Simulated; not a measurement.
# Bi4O4I4Cd, r2SCAN: a self-consistent calculation at fixed positions

Program: an electronic-structure code (development build), plane waves with its own PAW datasets. The cell is a crystal's, with a point defect. It was generated, and needn't be a real material.

## Input

Lengths are in Å, energies in eV and positions fractional. Keys for the starting density, mixing and convergence are left out.

```yaml
crystal:
  lattice:
    - [8.42095, 0.086881, 0.173931]
    - [0.043441, 4.388315, -0.050363]
    - [4.390396, -0.060755, 9.025784]
  atoms:
    - { symbol: Bi, position: [0.460636, 0.420895, 0.141023] }
    - { symbol: Bi, position: [0.907106, 0.502361, 0.158471] }
    - { symbol: Bi, position: [0.324138, 0.068775, 0.84736] }
    - { symbol: Bi, position: [0.784661, 0.978326, 0.868991] }
    - { symbol: O, position: [0.010817, 0.954003, 0.998981] }
    - { symbol: O, position: [0.506415, 0.015102, 0.002557] }
    - { symbol: O, position: [0.238296, 0.510252, 0.031591] }
    - { symbol: O, position: [0.773324, 0.469976, 0.984322] }
    - { symbol: I, position: [0.1841, 0.488173, 0.650292] }
    - { symbol: I, position: [0.668528, 0.481583, 0.636855] }
    - { symbol: I, position: [0.100053, 0.959049, 0.352215] }
    - { symbol: I, position: [0.558257, 0.924358, 0.349778] }
    - { symbol: Cd, position: [0.984278, 0.523447, 0.519302] }
kpoints:
  mp_grid: { grid: [3, 4, 2], shift: [0.0, 0.0, 0.0] }
magnetization:
  spin_polarized: false
scf:
  occupations: { method: fermi_dirac }
  lower_state_search: "off"
hamiltonian:
  pseudopotentials: { kind: paw }
  xc: r2scan
total_charge: -1
basis:
  ecutwfc: 500
```

## Result

- Free energy: -90284.1841 eV per cell, -6944.9372 eV per atom (its zero depends on the PAW datasets)
- Energy extrapolated to zero smearing: -90284.0877 eV per cell
- Valence electrons: 173
- k-points at the start of the run: 14
- Spin: not polarised

Electrons near each atom are the smooth valence density's integral over a sphere (radii in Å: Bi 1.40, O 0.95, I 1.40, Cd 1.40). The spheres may overlap, only waves up to 11 Å⁻¹ are summed, and the values aren't ionic charges.

| Atom | Electrons |
|---|---|
| Bi 1 | 12.68 |
| Bi 2 | 12.53 |
| Bi 3 | 12.57 |
| Bi 4 | 12.72 |
| O 5 | 5.48 |
| O 6 | 5.67 |
| O 7 | 5.47 |
| O 8 | 5.56 |
| I 9 | 15.22 |
| I 10 | 15.30 |
| I 11 | 15.28 |
| I 12 | 15.15 |
| Cd 13 | 19.23 |

Long-wave Fourier components of the smooth valence density, as its integral over the cell times exp(-iG·r), in electrons:

| h k l | d, Å | Re | Im |
|---|---|---|---|
| 0 0 1 | 8.931 | -0.70 | 0.12 |
| 1 0 1 | 7.736 | -17.9 | 4.95 |
| 1 0 0 | 7.494 | 11.6 | 2.44 |
| 1 0 2 | 4.957 | 19.2 | 0.98 |
| 1 0 -1 | 4.769 | -16.3 | 1.58 |
| 0 0 2 | 4.466 | 11.9 | -4.91 |
| 0 1 0 | 4.387 | -17.7 | 1.74 |
| 2 0 1 | 4.207 | -15.4 | -5.41 |
| 0 1 -1 | 3.975 | 10.2 | -0.58 |
| 0 1 1 | 3.901 | 25.3 | -19.2 |
| 2 0 2 | 3.868 | 15.7 | 2.56 |
| 1 1 0 | 3.834 | -22.4 | 2.76 |
| 1 1 1 | 3.831 | 4.82 | 4.39 |
| 1 -1 1 | 3.801 | 11.1 | -0.44 |

This state isn't known to be the ground state.
